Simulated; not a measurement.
# Te4Au2I2, r2SCAN: a self-consistent calculation at fixed positions

Program: an electronic-structure code (development build), plane waves with its own PAW datasets. The cell is strained, with displaced atoms. It was generated, and needn't be a real material.

## Input

Lengths are in Å, energies in eV and positions fractional. Keys for the starting density, mixing and convergence are left out.

```yaml
crystal:
  lattice:
    - [4.065107, 0.007283, 0.019974]
    - [0.022586, 12.683716, -0.042326]
    - [0.023347, -0.015953, 4.813752]
  atoms:
    - { symbol: Te, position: [0.561129, 0.090211, 0.177329] }
    - { symbol: Te, position: [0.517645, 0.409405, 0.233598] }
    - { symbol: Te, position: [0.465373, 0.923942, 0.830138] }
    - { symbol: Te, position: [0.516232, 0.576521, 0.808743] }
    - { symbol: Au, position: [0.00433, 0.017132, 0.479676] }
    - { symbol: Au, position: [0.991078, 0.504527, 0.48488] }
    - { symbol: I, position: [0.082382, 0.282586, 0.692895] }
    - { symbol: I, position: [0.056332, 0.73486, 0.197377] }
kpoints:
  mp_grid: { grid: [5, 2, 4], shift: [0.5, 0.0, 0.0] }
magnetization:
  spin_polarized: false
scf:
  occupations: { method: gaussian, width: 0.188 }
  lower_state_search: "off"
hamiltonian:
  pseudopotentials: { kind: paw }
  xc: r2scan
basis:
  ecutwfc: 500
```

## Result

- Free energy: -69362.3631 eV per cell, -8670.2954 eV per atom (its zero depends on the PAW datasets)
- Energy extrapolated to zero smearing: -69362.3459 eV per cell
- Valence electrons: 136
- k-points at the start of the run: 22
- Spin: not polarised

Electrons near each atom are the smooth valence density's integral over a sphere (radii in Å: Te 1.40, Au 1.40, I 1.40). The spheres may overlap, only waves up to 11 Å⁻¹ are summed, and the values aren't ionic charges.

| Atom | Electrons |
|---|---|
| Te 1 | 14.10 |
| Te 2 | 14.04 |
| Te 3 | 13.98 |
| Te 4 | 14.02 |
| Au 5 | 17.88 |
| Au 6 | 17.99 |
| I 7 | 15.09 |
| I 8 | 15.04 |

Long-wave Fourier components of the smooth valence density, as its integral over the cell times exp(-iG·r), in electrons:

| h k l | d, Å | Re | Im |
|---|---|---|---|
| 0 1 0 | 12.683 | -4.97 | -3.54 |
| 0 2 0 | 6.342 | 32.5 | -1.49 |
| 0 0 1 | 4.814 | -13.8 | -4.61 |
| 0 1 -1 | 4.510 | 3.56 | 12.6 |
| 0 1 1 | 4.490 | 7.31 | 9.69 |
| 0 3 0 | 4.228 | 10.5 | -5.24 |
| 1 0 0 | 4.065 | 6.56 | -5.81 |
| 1 1 0 | 3.875 | -0.81 | 1.11 |
| 1 -1 0 | 3.867 | -4.19 | -1.48 |
| 0 2 -1 | 3.846 | -13.9 | -1.47 |
| 0 2 1 | 3.822 | -24.9 | -0.51 |
| 1 2 0 | 3.428 | -7.22 | 8.73 |
| 1 -2 0 | 3.417 | -20.3 | 12.8 |
| 0 3 -1 | 3.187 | 53.4 | -3.05 |

This state isn't known to be the ground state.
